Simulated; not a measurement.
# CdRu3Cl, r2SCAN +U: a self-consistent calculation at fixed positions

Program: an electronic-structure code (development build), plane waves with its own PAW datasets. The cell is a known structure type with other elements put in, at an estimated volume. It was generated, and needn't be a real material.

## Input

Lengths are in Å, energies in eV and positions fractional. Keys for the starting density, mixing and convergence are left out.

```yaml
crystal:
  lattice:
    - [4.369421, 0.0, 0.0]
    - [0.0, 4.369421, 0.0]
    - [0.0, 0.0, 4.369421]
  atoms:
    - { symbol: Cd, position: [0.0, 0.0, 0.0], spin: 0.0 }
    - { symbol: Ru, position: [0.0, 0.5, 0.5], spin: 2.0 }
    - { symbol: Ru, position: [0.5, 0.0, 0.5], spin: 2.0 }
    - { symbol: Ru, position: [0.5, 0.5, 0.0], spin: 2.0 }
    - { symbol: Cl, position: [0.5, 0.5, 0.5], spin: 0.0 }
kpoints:
  mp_grid: { grid: [4, 4, 4], shift: [0.0, 0.0, 0.0] }
magnetization:
  spin_polarized: true
scf:
  occupations: { method: fermi_dirac }
hamiltonian:
  pseudopotentials: { kind: paw }
  xc: r2scan
  hubbard:
    projectors: all-electron-ortho-atomic
    sites:
      - { species: Ru, l: d, u_eff: 1.97 }
      - { species: Cl, l: p, u_eff: 0.0 }
    v: [{ species: [Ru, Cl], l: [d, p], v: 1.27, r_cut: 2.622 }]
basis:
  ecutwfc: 500
```

## Result

- Free energy: -27015.4445 eV per cell, -5403.0889 eV per atom (its zero depends on the PAW datasets)
- Energy extrapolated to zero smearing: -27015.4167 eV per cell
- Valence electrons: 75
- k-points at the start of the run: 36 (the crystal's symmetry wasn't imposed)
- Spin: collinear
- Total spin moment of the cell: about 4.6 μB

Electrons near each atom are the smooth valence density's integral over a sphere (radii in Å: Cd 1.40, Ru 1.40, Cl 1.28). The spheres may overlap, only waves up to 11 Å⁻¹ are summed, and the values aren't ionic charges. The spin moments are the program's own, from other spheres that don't overlap.

| Atom | Electrons | Spin moment, μB |
|---|---|---|
| Cd 1 | 18.68 | -0.05 |
| Ru 2 | 15.34 | 1.16 |
| Ru 3 | 15.30 | 1.33 |
| Ru 4 | 15.30 | 1.33 |
| Cl 5 | 7.42 | 0.08 |

Long-wave Fourier components of the smooth valence density, as its integral over the cell times exp(-iG·r), in electrons:

| h k l | d, Å | Re | Im |
|---|---|---|---|
| 0 0 1 | 4.369 | -0.99 | 0.00 |
| 0 1 0 | 4.369 | -0.99 | 0.00 |
| 1 0 0 | 4.369 | -0.90 | 0.00 |
| 0 1 1 | 3.090 | 7.20 | 0.00 |
| 0 1 -1 | 3.090 | 7.20 | 0.00 |
| 1 0 1 | 3.090 | 7.17 | 0.00 |
| 1 0 -1 | 3.090 | 7.17 | 0.00 |
| 1 1 0 | 3.090 | 7.17 | 0.00 |
| 1 -1 0 | 3.090 | 7.17 | 0.00 |
| 1 1 1 | 2.523 | 33.4 | 0.00 |
| 1 1 -1 | 2.523 | 33.4 | 0.00 |
| 1 -1 1 | 2.523 | 33.4 | 0.00 |
| 1 -1 -1 | 2.523 | 33.4 | 0.00 |
| 0 0 2 | 2.185 | 32.2 | 0.00 |

This state isn't known to be the ground state.
